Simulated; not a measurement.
# KCrF8, a composed functional: a self-consistent calculation at fixed positions

Program: an electronic-structure code (development build), plane waves with its own PAW datasets. The cell is a known structure type with other elements put in, then strained and with its atoms displaced. It was generated, and needn't be a real material.

## Input

Lengths are in Å, energies in eV and positions fractional. Keys for the starting density, mixing and convergence are left out.

```yaml
crystal:
  lattice:
    - [-0.003332, 3.82209, 3.899419]
    - [4.097209, -0.053624, 3.949711]
    - [4.078919, 3.854091, -0.035333]
  atoms:
    - { symbol: K, position: [0.505452, 0.504331, 0.51294] }
    - { symbol: Cr, position: [0.021158, 0.995772, 0.998544] }
    - { symbol: F, position: [0.817806, 0.203193, 0.188999] }
    - { symbol: F, position: [0.213975, 0.779298, 0.228299] }
    - { symbol: F, position: [0.235431, 0.798827, 0.737525] }
    - { symbol: F, position: [0.762156, 0.24042, 0.770592] }
    - { symbol: F, position: [0.234583, 0.191161, 0.794288] }
    - { symbol: F, position: [0.742598, 0.796039, 0.244389] }
    - { symbol: F, position: [0.244135, 0.251491, 0.267367] }
    - { symbol: F, position: [0.738442, 0.755063, 0.73911] }
kpoints:
  mp_grid: { grid: [4, 4, 4], shift: [0.0, 0.0, 0.0] }
magnetization:
  spin_polarized: false
scf:
  occupations: { method: fermi_dirac }
  lower_state_search: "off"
hamiltonian:
  pseudopotentials: { kind: paw }
  xc:
    exchange: { pbe: { weight: 1.0, kappa: 1.103, mu: 0.2418 } }
    correlation: pbe
basis:
  ecutwfc: 420
```

## Result

- Free energy: -11419.5927 eV per cell, -1141.9593 eV per atom (its zero depends on the PAW datasets)
- Energy extrapolated to zero smearing: -11419.4389 eV per cell
- Valence electrons: 79
- k-points at the start of the run: 36
- Spin: not polarised

Electrons near each atom are the smooth valence density's integral over a sphere (radii in Å: K 1.40, Cr 1.40, F 0.96). The spheres may overlap, only waves up to 11 Å⁻¹ are summed, and the values aren't ionic charges.

| Atom | Electrons |
|---|---|
| K 1 | 8.40 |
| Cr 2 | 17.02 |
| F 3 | 6.74 |
| F 4 | 6.76 |
| F 5 | 6.65 |
| F 6 | 6.70 |
| F 7 | 6.77 |
| F 8 | 6.66 |
| F 9 | 6.43 |
| F 10 | 6.44 |

Long-wave Fourier components of the smooth valence density, as its integral over the cell times exp(-iG·r), in electrons:

| h k l | d, Å | Re | Im |
|---|---|---|---|
| 0 1 0 | 4.623 | 13.8 | 0.57 |
| 0 0 1 | 4.596 | 8.67 | 0.93 |
| 1 0 0 | 4.543 | 9.34 | -1.50 |
| 1 1 1 | 4.538 | 12.4 | 0.26 |
| 0 1 1 | 4.090 | 18.1 | -3.94 |
| 1 1 0 | 3.942 | 17.1 | -5.07 |
| 1 0 1 | 3.864 | 16.6 | -3.09 |
| 1 2 1 | 2.843 | 16.2 | -2.72 |
| 1 0 -1 | 2.833 | 15.4 | 2.26 |
| 1 -1 0 | 2.816 | 15.0 | -0.25 |
| 1 1 2 | 2.801 | 14.5 | -6.22 |
| 0 1 -1 | 2.790 | 14.6 | -2.83 |
| 2 1 1 | 2.730 | 13.4 | -4.68 |
| 0 2 1 | 2.456 | 3.64 | -0.80 |

This state isn't known to be the ground state.
